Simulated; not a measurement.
# Mn2O5Sr3Br2, a composed functional: a self-consistent calculation at fixed positions

Program: an electronic-structure code (development build), plane waves with its own PAW datasets. The cell is a known structure type with other elements put in, at an estimated volume. It was generated, and needn't be a real material.

## Input

Lengths are in Å, energies in eV and positions fractional. Keys for the starting density, mixing and convergence are left out.

```yaml
crystal:
  lattice:
    - [0.0, 4.031833, 0.0]
    - [4.031833, 0.0, 0.0]
    - [2.015916, 2.015916, -12.955341]
  atoms:
    - { symbol: Mn, position: [0.42647, 0.42647, 0.14706] }
    - { symbol: Mn, position: [0.57353, 0.57353, 0.85294] }
    - { symbol: O, position: [0.08382, 0.58382, 0.83236] }
    - { symbol: O, position: [0.58382, 0.08382, 0.83236] }
    - { symbol: O, position: [0.91618, 0.41618, 0.16764] }
    - { symbol: O, position: [0.41618, 0.91618, 0.16764] }
    - { symbol: Sr, position: [0.14647, 0.14647, 0.70706] }
    - { symbol: Sr, position: [0.85353, 0.85353, 0.29294] }
    - { symbol: Br, position: [0.29987, 0.29987, 0.40026] }
    - { symbol: Br, position: [0.70013, 0.70013, 0.59974] }
    - { symbol: Sr, position: [0.0, 0.0, 0.0] }
    - { symbol: O, position: [0.5, 0.5, 0.0] }
kpoints:
  mp_grid: { grid: [5, 5, 2], shift: [0.0, 0.0, 0.5] }
magnetization:
  spin_polarized: false
scf:
  occupations: { method: gaussian, width: 0.0216 }
  lower_state_search: "off"
hamiltonian:
  pseudopotentials: { kind: paw }
  xc: { exchange: { pbe: 0.13, rpbe: 0.87 }, correlation: pbe }
basis:
  ecutwfc: 420
```

## Result

- Free energy: -26888.9175 eV per cell, -2240.7431 eV per atom (its zero depends on the PAW datasets)
- Energy extrapolated to zero smearing: -26888.9165 eV per cell
- Valence electrons: 104
- k-points at the start of the run: 15
- Spin: not polarised

Electrons near each atom are the smooth valence density's integral over a sphere (radii in Å: Mn 1.40, O 0.95, Sr 1.40, Br 1.40). The spheres may overlap, only waves up to 11 Å⁻¹ are summed, and the values aren't ionic charges.

| Atom | Electrons |
|---|---|
| Mn 1 | 14.88 |
| Mn 2 | 14.88 |
| O 3 | 5.63 |
| O 4 | 5.63 |
| O 5 | 5.63 |
| O 6 | 5.63 |
| Sr 7 | 8.06 |
| Sr 8 | 8.06 |
| Br 9 | 6.14 |
| Br 10 | 6.14 |
| Sr 11 | 7.95 |
| O 12 | 5.65 |

Long-wave Fourier components of the smooth valence density, as its integral over the cell times exp(-iG·r), in electrons:

| h k l | d, Å | Re | Im |
|---|---|---|---|
| 0 0 1 | 12.955 | 28.8 | 0.00 |
| 0 0 2 | 6.478 | -15.6 | 0.00 |
| 0 0 3 | 4.318 | -20.1 | 0.00 |
| 0 1 1 | 3.984 | -15.5 | 0.00 |
| 1 0 1 | 3.984 | -15.5 | 0.00 |
| 0 1 0 | 3.984 | -15.5 | 0.00 |
| 1 0 0 | 3.984 | -15.5 | 0.00 |
| 0 1 2 | 3.653 | -7.76 | 0.00 |
| 1 0 2 | 3.653 | -7.76 | 0.00 |
| 0 1 -1 | 3.653 | -7.76 | 0.00 |
| 1 0 -1 | 3.653 | -7.76 | 0.00 |
| 0 0 4 | 3.239 | -18.1 | 0.00 |
| 0 1 3 | 3.182 | 6.95 | 0.00 |
| 0 1 -2 | 3.182 | 6.95 | 0.00 |

This state isn't known to be the ground state.
